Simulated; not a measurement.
# Sb8Ca16Bi, LDA: a self-consistent calculation at fixed positions

Program: an electronic-structure code (development build), plane waves with its own PAW datasets. The cell is a crystal's, with a point defect. It was generated, and needn't be a real material.

## Input

Lengths are in Å, energies in eV and positions fractional. Keys for the starting density, mixing and convergence are left out.

```yaml
crystal:
  lattice:
    - [0.172095, 9.430568, -0.0939]
    - [9.380121, 0.172095, -0.045179]
    - [2.427525, 2.482703, -8.386871]
  atoms:
    - { symbol: Sb, position: [0.085292, 0.049774, 0.742227] }
    - { symbol: Sb, position: [0.057793, 0.565212, 0.72093] }
    - { symbol: Sb, position: [0.545089, 0.04633, 0.76022] }
    - { symbol: Sb, position: [0.55959, 0.576608, 0.720075] }
    - { symbol: Ca, position: [0.304837, 0.322893, 0.710993] }
    - { symbol: Ca, position: [0.336846, 0.839443, 0.671782] }
    - { symbol: Ca, position: [0.828153, 0.358297, 0.686395] }
    - { symbol: Ca, position: [0.854088, 0.822595, 0.69356] }
    - { symbol: Ca, position: [0.128346, 0.170603, 0.384729] }
    - { symbol: Ca, position: [0.163913, 0.659228, 0.3167] }
    - { symbol: Ca, position: [0.669027, 0.150818, 0.341467] }
    - { symbol: Ca, position: [0.669702, 0.676275, 0.33374] }
    - { symbol: Ca, position: [0.258522, 0.996655, 0.017346] }
    - { symbol: Ca, position: [0.258089, 0.499481, 0.977364] }
    - { symbol: Ca, position: [0.746798, 0.001395, 0.018397] }
    - { symbol: Ca, position: [0.766441, 0.501581, 0.969778] }
    - { symbol: Ca, position: [0.025227, 0.260766, 0.997845] }
    - { symbol: Ca, position: [0.00022, 0.781318, 0.988551] }
    - { symbol: Ca, position: [0.490695, 0.241752, 0.014237] }
    - { symbol: Ca, position: [0.493727, 0.748479, 0.999847] }
    - { symbol: Sb, position: [0.418016, 0.433379, 0.309396] }
    - { symbol: Sb, position: [0.444448, 0.922788, 0.280758] }
    - { symbol: Sb, position: [0.931553, 0.41052, 0.302361] }
    - { symbol: Sb, position: [0.934675, 0.951113, 0.3145] }
    - { symbol: Bi, position: [0.114535, 0.832515, 0.534562] }
kpoints:
  mp_grid: { grid: [2, 2, 2], shift: [0.5, 0.5, 0.0] }
magnetization:
  spin_polarized: false
scf:
  occupations: { method: fermi_dirac }
  lower_state_search: "off"
hamiltonian:
  pseudopotentials: { kind: paw }
  xc: lda
basis:
  ecutwfc: 420
```

## Result

- Free energy: -91148.9056 eV per cell, -3645.9562 eV per atom (its zero depends on the PAW datasets)
- Energy extrapolated to zero smearing: -91148.7050 eV per cell
- Valence electrons: 295
- k-points at the start of the run: 4
- Spin: not polarised

Electrons near each atom are the smooth valence density's integral over a sphere (radii in Å: Sb 1.40, Ca 1.40, Bi 1.40). The spheres may overlap, only waves up to 11 Å⁻¹ are summed, and the values aren't ionic charges.

| Atom | Electrons |
|---|---|
| Sb 1 | 13.34 |
| Sb 2 | 13.42 |
| Sb 3 | 13.25 |
| Sb 4 | 13.24 |
| Ca 5 | 8.47 |
| Ca 6 | 8.59 |
| Ca 7 | 8.43 |
| Ca 8 | 8.78 |
| Ca 9 | 8.50 |
| Ca 10 | 8.53 |
| Ca 11 | 8.39 |
| Ca 12 | 8.39 |
| Ca 13 | 8.57 |
| Ca 14 | 8.53 |
| Ca 15 | 8.51 |
| Ca 16 | 8.52 |
| Ca 17 | 8.55 |
| Ca 18 | 8.56 |
| Ca 19 | 8.50 |
| Ca 20 | 8.53 |
| Sb 21 | 13.14 |
| Sb 22 | 13.24 |
| Sb 23 | 13.20 |
| Sb 24 | 13.24 |
| Bi 25 | 13.41 |

Long-wave Fourier components of the smooth valence density, as the integral over the cell of the density times exp(-iG·r), in electrons:

| h k l | d, Å | Re | Im |
|---|---|---|---|
| 1 0 0 | 9.024 | 13.1 | -14.4 |
| 0 1 0 | 9.005 | 10.8 | 14.4 |
| 0 0 1 | 8.351 | 3.11 | 10.3 |
| 1 0 1 | 7.264 | -9.04 | 9.89 |
| 0 1 1 | 7.204 | -8.49 | -13.9 |
| 1 -1 0 | 6.529 | -2.12 | -7.10 |
| 1 1 1 | 6.320 | -12.8 | -4.82 |
| 1 1 0 | 6.231 | 6.34 | -2.28 |
| 0 1 -1 | 5.418 | 4.93 | -7.18 |
| 1 0 -1 | 5.401 | -21.0 | 1.88 |
| 1 -1 1 | 5.162 | 13.7 | 11.4 |
| 1 -1 -1 | 5.125 | -16.2 | 5.54 |
| 2 0 1 | 4.559 | 20.0 | 8.73 |
| 0 2 1 | 4.524 | 23.7 | -5.12 |

This state isn't known to be the ground state.
